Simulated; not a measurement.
# La3Ge7In2, PBE: a self-consistent calculation at fixed positions

Program: an electronic-structure code (development build), plane waves with its own PAW datasets. The cell is a known structure type with other elements put in, at an estimated volume. It was generated, and needn't be a real material.

## Input

Lengths are in Å, energies in eV and positions fractional. Keys for the starting density, mixing and convergence are left out.

```yaml
crystal:
  lattice:
    - [4.437807, 0.0, 0.0]
    - [2.218903, -13.342426, 0.0]
    - [0.0, 0.0, -4.447475]
  atoms:
    - { symbol: La, position: [0.1845, 0.631, 0.0] }
    - { symbol: La, position: [0.8155, 0.369, 0.0] }
    - { symbol: Ge, position: [0.0907, 0.8186, 0.5] }
    - { symbol: Ge, position: [0.9093, 0.1814, 0.5] }
    - { symbol: La, position: [0.5, 0.0, 0.5] }
    - { symbol: Ge, position: [0.0, 0.0, 0.0] }
    - { symbol: Ge, position: [0.2822, 0.4356, 0.5] }
    - { symbol: Ge, position: [0.7178, 0.5644, 0.5] }
    - { symbol: Ge, position: [0.4095, 0.181, 0.0] }
    - { symbol: Ge, position: [0.5905, 0.819, 0.0] }
    - { symbol: In, position: [0.3717, 0.2566, 0.5] }
    - { symbol: In, position: [0.6283, 0.7434, 0.5] }
kpoints:
  mp_grid: { grid: [4, 2, 4], shift: [0.0, 0.5, 0.5] }
magnetization:
  spin_polarized: false
scf:
  occupations: { method: fermi_dirac }
  lower_state_search: "off"
hamiltonian:
  pseudopotentials: { kind: paw }
  xc: pbe
basis:
  ecutwfc: 420
```

## Result

- Free energy: -60010.9676 eV per cell, -5000.9140 eV per atom (its zero depends on the PAW datasets)
- Energy extrapolated to zero smearing: -60010.8466 eV per cell
- Valence electrons: 157
- k-points at the start of the run: 8
- Spin: not polarised

Electrons near each atom are the smooth valence density's integral over a sphere (radii in Å: La 1.40, Ge 1.40, In 1.40). The spheres may overlap, only waves up to 11 Å⁻¹ are summed, and the values aren't ionic charges.

| Atom | Electrons |
|---|---|
| La 1 | 8.25 |
| La 2 | 8.25 |
| Ge 3 | 13.12 |
| Ge 4 | 13.12 |
| La 5 | 8.35 |
| Ge 6 | 12.73 |
| Ge 7 | 13.04 |
| Ge 8 | 13.04 |
| Ge 9 | 13.13 |
| Ge 10 | 13.13 |
| In 11 | 12.09 |
| In 12 | 12.09 |

Long-wave Fourier components of the smooth valence density, as its integral over the cell times exp(-iG·r), in electrons:

| h k l | d, Å | Re | Im |
|---|---|---|---|
| 0 1 0 | 13.342 | 6.69 | 0.00 |
| 0 2 0 | 6.671 | -18.0 | 0.00 |
| 0 3 0 | 4.447 | -21.6 | 0.00 |
| 0 0 1 | 4.447 | -24.6 | 0.00 |
| 1 0 0 | 4.378 | -8.03 | 0.00 |
| 1 1 0 | 4.378 | -8.02 | 0.00 |
| 0 1 1 | 4.219 | 18.2 | 0.00 |
| 0 1 -1 | 4.219 | 18.2 | 0.00 |
| 1 2 0 | 3.971 | 20.6 | 0.00 |
| 1 -1 0 | 3.971 | 20.6 | 0.00 |
| 0 2 1 | 3.700 | 7.35 | 0.00 |
| 0 2 -1 | 3.700 | 7.35 | 0.00 |
| 1 3 0 | 3.412 | 6.85 | 0.00 |
| 1 -2 0 | 3.412 | 6.85 | 0.00 |

This state isn't known to be the ground state.
